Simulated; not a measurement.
# Fe2F4, a composed functional: a self-consistent calculation at fixed positions

Program: an electronic-structure code (development build), plane waves with its own PAW datasets. The cell is a known structure type with other elements put in, at an estimated volume. It was generated, and needn't be a real material.

## Input

Lengths are in Å, energies in eV and positions fractional. Keys for the starting density, mixing and convergence are left out.

```yaml
crystal:
  lattice:
    - [4.680617, 0.0, 0.0]
    - [0.0, 4.680617, 0.0]
    - [0.0, 0.0, 3.169792]
  atoms:
    - { symbol: Fe, position: [0.0, 0.0, 0.0], spin: 4.0 }
    - { symbol: Fe, position: [0.5, 0.5, 0.5], spin: -4.0 }
    - { symbol: F, position: [0.306, 0.306, 0.0] }
    - { symbol: F, position: [0.194, 0.806, 0.5] }
    - { symbol: F, position: [0.694, 0.694, 0.0] }
    - { symbol: F, position: [0.806, 0.194, 0.5] }
kpoints:
  mp_grid: { grid: [4, 4, 6], shift: [0, 0, 0] }
magnetization:
  spin_polarized: true
scf:
  occupations: { method: fermi_dirac }
hamiltonian:
  pseudopotentials: { kind: paw }
  xc:
    exchange: pbe
    correlation: pbe
    exx: [{ coeff: 0.314, omega: 0.898 }, { coeff: 0.105 }]
basis:
  ecutwfc: 420
```

## Result

- Free energy: -12193.7377 eV per cell, -2032.2896 eV per atom (its zero depends on the PAW datasets)
- Energy extrapolated to zero smearing: -12193.7377 eV per cell
- Valence electrons: 60
- k-points at the start of the run: 28
- Spin: collinear
- Total spin moment of the cell: about 0.0 μB

Electrons near each atom are the smooth valence density's integral over a sphere (radii in Å: Fe 1.40, F 0.96). The spheres may overlap, only waves up to 11 Å⁻¹ are summed, and the values aren't ionic charges. The spin moments are the program's own, from other spheres that don't overlap.

| Atom | Electrons | Spin moment, μB |
|---|---|---|
| Fe 1 | 15.52 | 3.47 |
| Fe 2 | 15.52 | -3.47 |
| F 3 | 6.81 | -0.02 |
| F 4 | 6.81 | 0.02 |
| F 5 | 6.81 | -0.02 |
| F 6 | 6.81 | 0.02 |

Long-wave Fourier components of the smooth valence density, as its integral over the cell times exp(-iG·r), in electrons:

| h k l | d, Å | Re | Im |
|---|---|---|---|
| 1 1 0 | 3.310 | 26.4 | 0.00 |
| 1 -1 0 | 3.310 | 26.4 | 0.00 |
| 0 1 1 | 2.625 | 13.9 | 0.00 |
| 0 1 -1 | 2.625 | 13.9 | 0.00 |
| 1 0 1 | 2.625 | 13.9 | 0.00 |
| 1 0 -1 | 2.625 | 13.9 | 0.00 |
| 0 2 0 | 2.340 | 5.23 | 0.00 |
| 2 0 0 | 2.340 | 5.23 | 0.00 |
| 1 1 1 | 2.289 | -16.0 | 0.00 |
| 1 1 -1 | 2.289 | -16.0 | 0.00 |
| 1 -1 1 | 2.289 | 16.0 | 0.00 |
| 1 -1 -1 | 2.289 | 16.0 | 0.00 |
| 1 2 0 | 2.093 | 10.5 | 0.00 |
| 1 -2 0 | 2.093 | -10.5 | 0.00 |

This state isn't known to be the ground state.
